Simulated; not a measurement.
# CsO2Tb2, r2SCAN with spin-orbit coupling: a self-consistent calculation at fixed positions

Program: an electronic-structure code (development build), plane waves with its own PAW datasets. The cell is a known structure type with other elements put in, then strained and with its atoms displaced. It was generated, and needn't be a real material.

## Input

Lengths are in Å, energies in eV and positions fractional. Keys for the starting density, mixing and convergence are left out.

```yaml
crystal:
  lattice:
    - [0.018101, 3.983399, 0.01105]
    - [4.14042, 0.018101, 0.017551]
    - [2.051514, 1.98328, -6.423672]
  atoms:
    - { symbol: Cs, position: [0.950958, 0.006378, 0.997537] }
    - { symbol: O, position: [0.24337, 0.772608, 0.48423] }
    - { symbol: O, position: [0.743118, 0.227472, 0.50754] }
    - { symbol: Tb, position: [0.349043, 0.327231, 0.317018], spin: 6, spin_axis: [0.29187, 0.28216, -0.91389] }
    - { symbol: Tb, position: [0.672952, 0.667736, 0.674736], spin: -6, spin_axis: [0.29187, 0.28216, -0.91389] }
kpoints:
  mp_grid: { grid: [5, 5, 3], shift: [0.0, 0.0, 0.5] }
magnetization:
  noncollinear: true
  spin_orbit: true
scf:
  occupations: { method: cold, width: 0.0105 }
hamiltonian:
  pseudopotentials: { kind: paw_fr }
  xc: r2scan
basis:
  ecutwfc: 500
```

## Result

- Free energy: -26689.1714 eV per cell, -5337.8343 eV per atom (its zero depends on the PAW datasets)
- Energy extrapolated to zero smearing: -26689.1714 eV per cell
- Valence electrons: 59
- k-points at the start of the run: 75
- Spin: spinor wavefunctions
- Total spin moment of the cell: about (0.1, 0.1, -0.4) μB

Electrons near each atom are the smooth valence density's integral over a sphere (radii in Å: Cs 1.40, O 0.95, Tb 1.40). The spheres may overlap, only waves up to 11 Å⁻¹ are summed, and the values aren't ionic charges. The spin moments are the program's own, under a smooth weight round each atom that overlaps its neighbours', so an atom can show some of a neighbour's spin and they needn't add up to the total.

| Atom | Electrons | Spin moment (x, y, z), μB |
|---|---|---|
| Cs 1 | 6.77 | 0.01, 0.01, -0.03 |
| O 2 | 5.72 | 0.00, 0.00, -0.01 |
| O 3 | 5.71 | 0.00, 0.00, 0.00 |
| Tb 4 | 16.85 | 1.64, 1.58, -5.13 |
| Tb 5 | 16.85 | -1.61, -1.55, 5.04 |

Long-wave Fourier components of the smooth valence density, as its integral over the cell times exp(-iG·r), in electrons:

| h k l | d, Å | Re | Im |
|---|---|---|---|
| 0 0 1 | 6.438 | -18.7 | -0.55 |
| 0 1 0 | 3.951 | -7.48 | -0.38 |
| 0 1 1 | 3.932 | -12.5 | -0.80 |
| 1 0 0 | 3.811 | -10.2 | 2.26 |
| 1 0 1 | 3.800 | -11.4 | 1.91 |
| 0 0 2 | 3.219 | -1.97 | -0.18 |
| 0 1 -1 | 2.993 | 23.9 | -0.32 |
| 0 1 2 | 2.967 | 25.2 | 1.49 |
| 1 0 -1 | 2.928 | 25.7 | -1.39 |
| 1 0 2 | 2.912 | 26.2 | 0.60 |
| 1 1 1 | 2.883 | 16.2 | -0.46 |
| 1 -1 0 | 2.858 | 16.0 | -1.33 |
| 1 1 0 | 2.641 | 0.10 | 1.49 |
| 1 1 2 | 2.622 | 2.67 | 1.44 |

This state isn't known to be the ground state. An open f shell has many self-consistent states, and a run often ends in a higher one.
